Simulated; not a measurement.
# Mn2Au4, a composed functional: a self-consistent calculation at fixed positions

Program: an electronic-structure code (development build), plane waves with its own PAW datasets. The cell is strained, with displaced atoms. It was generated, and needn't be a real material.

## Input

Lengths are in Å, energies in eV and positions fractional. Keys for the starting density, mixing and convergence are left out.

```yaml
crystal:
  lattice:
    - [0.009315, 6.683437, 0.002545]
    - [3.340472, 0.004657, -0.000672]
    - [1.673423, 1.671563, -4.278557]
  atoms:
    - { symbol: Mn, position: [0.014249, 0.059269, 0.923943], spin: 4.5 }
    - { symbol: Mn, position: [0.554012, 0.008434, 0.975432], spin: 4.5 }
    - { symbol: Au, position: [0.151105, 0.354943, 0.319728] }
    - { symbol: Au, position: [0.712922, 0.341619, 0.244346] }
    - { symbol: Au, position: [0.262452, 0.638121, 0.633987] }
    - { symbol: Au, position: [0.842364, 0.718338, 0.681642] }
kpoints:
  mp_grid: { grid: [2, 4, 3], shift: [0, 0, 0] }
magnetization:
  spin_polarized: true
scf:
  occupations: { method: fermi_dirac }
hamiltonian:
  pseudopotentials: { kind: paw }
  xc: { preset: r2scan0, exx: 0.079 }
basis:
  ecutwfc: 500
```

## Result

The hybrid ran on the mesh above. Its free energy and density were then corrected to a 3×6×4 mesh, by adding the change that an r2SCAN run showed between the two meshes.

- Free energy: -60454.8142 eV per cell, -10075.8024 eV per atom (its zero depends on the PAW datasets)
- Valence electrons: 106
- k-points at the start of the run: 14
- Spin: collinear
- Total spin moment of the cell: about 8.4 μB

Electrons near each atom are the smooth valence density's integral over a sphere (radii in Å: Mn 1.40, Au 1.40). The spheres may overlap, only waves up to 11 Å⁻¹ are summed, and the values aren't ionic charges. The spin moments are the program's own, from other spheres that don't overlap.

| Atom | Electrons | Spin moment, μB |
|---|---|---|
| Mn 1 | 14.95 | 3.77 |
| Mn 2 | 14.29 | 4.11 |
| Au 3 | 18.27 | 0.06 |
| Au 4 | 18.21 | 0.13 |
| Au 5 | 18.33 | 0.13 |
| Au 6 | 18.42 | 0.13 |

Long-wave Fourier components of the smooth valence density, as its integral over the cell times exp(-iG·r), in electrons:

| h k l | d, Å | Re | Im |
|---|---|---|---|
| 1 0 0 | 6.227 | 14.6 | 3.27 |
| 1 0 1 | 4.338 | -3.81 | 19.5 |
| 0 0 1 | 4.279 | 1.23 | 3.83 |
| 2 0 0 | 3.114 | -12.9 | -12.5 |
| 0 1 1 | 3.112 | -6.38 | 0.10 |
| 2 0 1 | 3.112 | 3.15 | -2.36 |
| 0 1 0 | 3.111 | -3.85 | -3.07 |
| 1 0 -1 | 3.048 | -8.06 | 5.90 |
| 1 1 1 | 2.947 | -8.55 | -7.21 |
| 1 -1 0 | 2.940 | -4.55 | 8.57 |
| 1 1 0 | 2.649 | -2.08 | 6.25 |
| 1 -1 -1 | 2.645 | -1.59 | -9.82 |
| 2 1 1 | 2.366 | 44.4 | -0.71 |
| 2 -1 0 | 2.359 | 47.6 | 2.74 |

This state isn't known to be the ground state.
